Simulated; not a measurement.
# Cl6K2Ti, a composed functional: a self-consistent calculation at fixed positions

Program: an electronic-structure code (development build), plane waves with its own PAW datasets. The cell is strained, with displaced atoms. It was generated, and needn't be a real material.

## Input

Lengths are in Å, energies in eV and positions fractional. Keys for the starting density, mixing and convergence are left out.

```yaml
crystal:
  lattice:
    - [0.019928, 4.772788, 4.717092]
    - [4.696103, -0.040628, 4.777649]
    - [4.681251, 4.818492, -0.025776]
  atoms:
    - { symbol: Cl, position: [0.768394, 0.237114, 0.230847] }
    - { symbol: Cl, position: [0.243321, 0.756768, 0.240264] }
    - { symbol: Cl, position: [0.23166, 0.762127, 0.759919] }
    - { symbol: Cl, position: [0.76235, 0.23734, 0.756563] }
    - { symbol: Cl, position: [0.236546, 0.239047, 0.759623] }
    - { symbol: Cl, position: [0.75979, 0.745456, 0.248483] }
    - { symbol: K, position: [0.250447, 0.250514, 0.246713] }
    - { symbol: K, position: [0.74788, 0.759148, 0.753473] }
    - { symbol: Ti, position: [0.003583, 0.004608, 0.996153] }
kpoints:
  mp_grid: { grid: [2, 2, 2], shift: [0, 0, 0] }
magnetization:
  spin_polarized: false
scf:
  occupations: { method: fermi_dirac }
hamiltonian:
  pseudopotentials: { kind: paw }
  xc:
    exchange: pbe
    correlation: pbe
    exx: { coeff: 0.172, omega: 0.279 }
basis:
  ecutwfc: 420
```

## Result

The hybrid ran on the mesh above. Its free energy and density were then corrected to a 4×3×3 mesh, by adding the change that a PBE run showed between the two meshes.

- Free energy: -12071.6765 eV per cell, -1341.2974 eV per atom (its zero depends on the PAW datasets)
- Valence electrons: 72
- k-points at the start of the run: 8
- Spin: not polarised

Electrons near each atom are the smooth valence density's integral over a sphere (radii in Å: Cl 1.28, K 1.40, Ti 1.40). The spheres may overlap, only waves up to 11 Å⁻¹ are summed, and the values aren't ionic charges.

| Atom | Electrons |
|---|---|
| Cl 1 | 6.32 |
| Cl 2 | 6.28 |
| Cl 3 | 6.30 |
| Cl 4 | 6.28 |
| Cl 5 | 6.31 |
| Cl 6 | 6.26 |
| K 7 | 7.81 |
| K 8 | 7.81 |
| Ti 9 | 11.38 |

Long-wave Fourier components of the smooth valence density, as its integral over the cell times exp(-iG·r), in electrons:

| h k l | d, Å | Re | Im |
|---|---|---|---|
| 0 1 0 | 5.530 | 12.1 | -0.19 |
| 0 0 1 | 5.506 | 12.2 | 0.23 |
| 1 1 1 | 5.468 | 11.1 | -0.13 |
| 1 0 0 | 5.437 | 12.6 | -0.20 |
| 1 0 1 | 4.815 | 6.57 | 0.20 |
| 1 1 0 | 4.760 | 6.53 | -0.76 |
| 0 1 1 | 4.679 | 6.66 | 0.60 |
| 0 1 -1 | 3.416 | 10.7 | -1.67 |
| 1 1 2 | 3.357 | 10.7 | -0.90 |
| 2 1 1 | 3.355 | 10.7 | -0.69 |
| 1 -1 0 | 3.354 | 10.8 | 0.46 |
| 1 2 1 | 3.349 | 10.6 | -1.79 |
| 1 0 -1 | 3.324 | 10.8 | -0.59 |
| 1 -1 1 | 2.908 | 6.21 | 0.28 |

This state isn't known to be the ground state.
